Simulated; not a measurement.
# Cr4Si2O8, PBE +U: a self-consistent calculation at fixed positions

Program: an electronic-structure code (development build), plane waves with its own PAW datasets. The cell is a known structure type with other elements put in, at an estimated volume. It was generated, and needn't be a real material.

## Input

Lengths are in Å, energies in eV and positions fractional. Keys for the starting density, mixing and convergence are left out.

```yaml
crystal:
  lattice:
    - [0.0, 4.18920757, 4.18920757]
    - [4.18920757, 0.0, 4.18920757]
    - [4.18920757, 4.18920757, 0.0]
  atoms:
    - { symbol: Cr, position: [0.625, 0.625, 0.625], spin: 3.0 }
    - { symbol: Cr, position: [0.125, 0.625, 0.625], spin: -3.0 }
    - { symbol: Cr, position: [0.625, 0.625, 0.125], spin: 3.0 }
    - { symbol: Cr, position: [0.625, 0.125, 0.625], spin: -3.0 }
    - { symbol: Si, position: [0.0, 0.0, 0.0], spin: 0.0 }
    - { symbol: Si, position: [0.25, 0.25, 0.25], spin: 0.0 }
    - { symbol: O, position: [0.3658, 0.3658, 0.3658], spin: 0.0 }
    - { symbol: O, position: [0.3474, 0.8842, 0.8842], spin: 0.0 }
    - { symbol: O, position: [0.3658, 0.3658, 0.9026], spin: 0.0 }
    - { symbol: O, position: [0.8842, 0.3474, 0.8842], spin: 0.0 }
    - { symbol: O, position: [0.9026, 0.3658, 0.3658], spin: 0.0 }
    - { symbol: O, position: [0.8842, 0.8842, 0.8842], spin: 0.0 }
    - { symbol: O, position: [0.3658, 0.9026, 0.3658], spin: 0.0 }
    - { symbol: O, position: [0.8842, 0.8842, 0.3474], spin: 0.0 }
kpoints:
  mp_grid: { grid: [4, 4, 4], shift: [0.0, 0.0, 0.0] }
magnetization:
  spin_polarized: true
scf:
  occupations: { method: methfessel_paxton, width: 0.0669 }
hamiltonian:
  pseudopotentials: { kind: paw }
  xc: pbe
  hubbard:
    projectors: all-electron-ortho-atomic
    sites: [{ species: Cr, l: d, u: 6.76, j: 0.83 }]
basis:
  ecutwfc: 420
```

## Result

- Free energy: -19319.8637 eV per cell, -1379.9903 eV per atom (its zero depends on the PAW datasets)
- Energy extrapolated to zero smearing: -19319.8637 eV per cell
- Valence electrons: 112
- k-points at the start of the run: 36 (the crystal's symmetry wasn't imposed)
- Spin: collinear
- Total spin moment of the cell: about 0.0 μB

Electrons near each atom are the smooth valence density's integral over a sphere (radii in Å: Cr 1.40, Si 1.40, O 0.95). The spheres may overlap, only waves up to 11 Å⁻¹ are summed, and the values aren't ionic charges. The spin moments are the program's own, from other spheres that don't overlap.

| Atom | Electrons | Spin moment, μB |
|---|---|---|
| Cr 1 | 13.23 | 3.25 |
| Cr 2 | 13.23 | -3.25 |
| Cr 3 | 13.23 | 3.25 |
| Cr 4 | 13.23 | -3.25 |
| Si 5 | 6.35 | 0.00 |
| Si 6 | 6.35 | 0.00 |
| O 7 | 5.84 | 0.01 |
| O 8 | 5.84 | -0.01 |
| O 9 | 5.84 | 0.01 |
| O 10 | 5.84 | -0.01 |
| O 11 | 5.84 | -0.01 |
| O 12 | 5.84 | 0.01 |
| O 13 | 5.84 | -0.01 |
| O 14 | 5.84 | 0.01 |

Long-wave Fourier components of the smooth valence density, as its integral over the cell times exp(-iG·r), in electrons:

| h k l | d, Å | Re | Im |
|---|---|---|---|
| 0 0 1 | 4.837 | -11.5 | 11.5 |
| 0 1 0 | 4.837 | -11.5 | 11.5 |
| 1 0 0 | 4.837 | -11.5 | 11.5 |
| 1 1 1 | 4.837 | -11.5 | -11.5 |
| 1 2 1 | 2.962 | 2.13 | 0.00 |
| 2 1 1 | 2.962 | 2.13 | 0.00 |
| 0 1 -1 | 2.962 | 2.13 | 0.00 |
| 1 0 -1 | 2.962 | 2.13 | 0.00 |
| 1 1 2 | 2.962 | 2.10 | 0.00 |
| 1 -1 0 | 2.962 | 2.10 | 0.00 |
| 0 1 2 | 2.526 | 13.0 | 13.0 |
| 0 2 1 | 2.526 | 12.9 | 12.9 |
| 1 0 2 | 2.526 | 12.9 | 12.9 |
| 1 1 -1 | 2.526 | 12.9 | -12.9 |

This state isn't known to be the ground state.
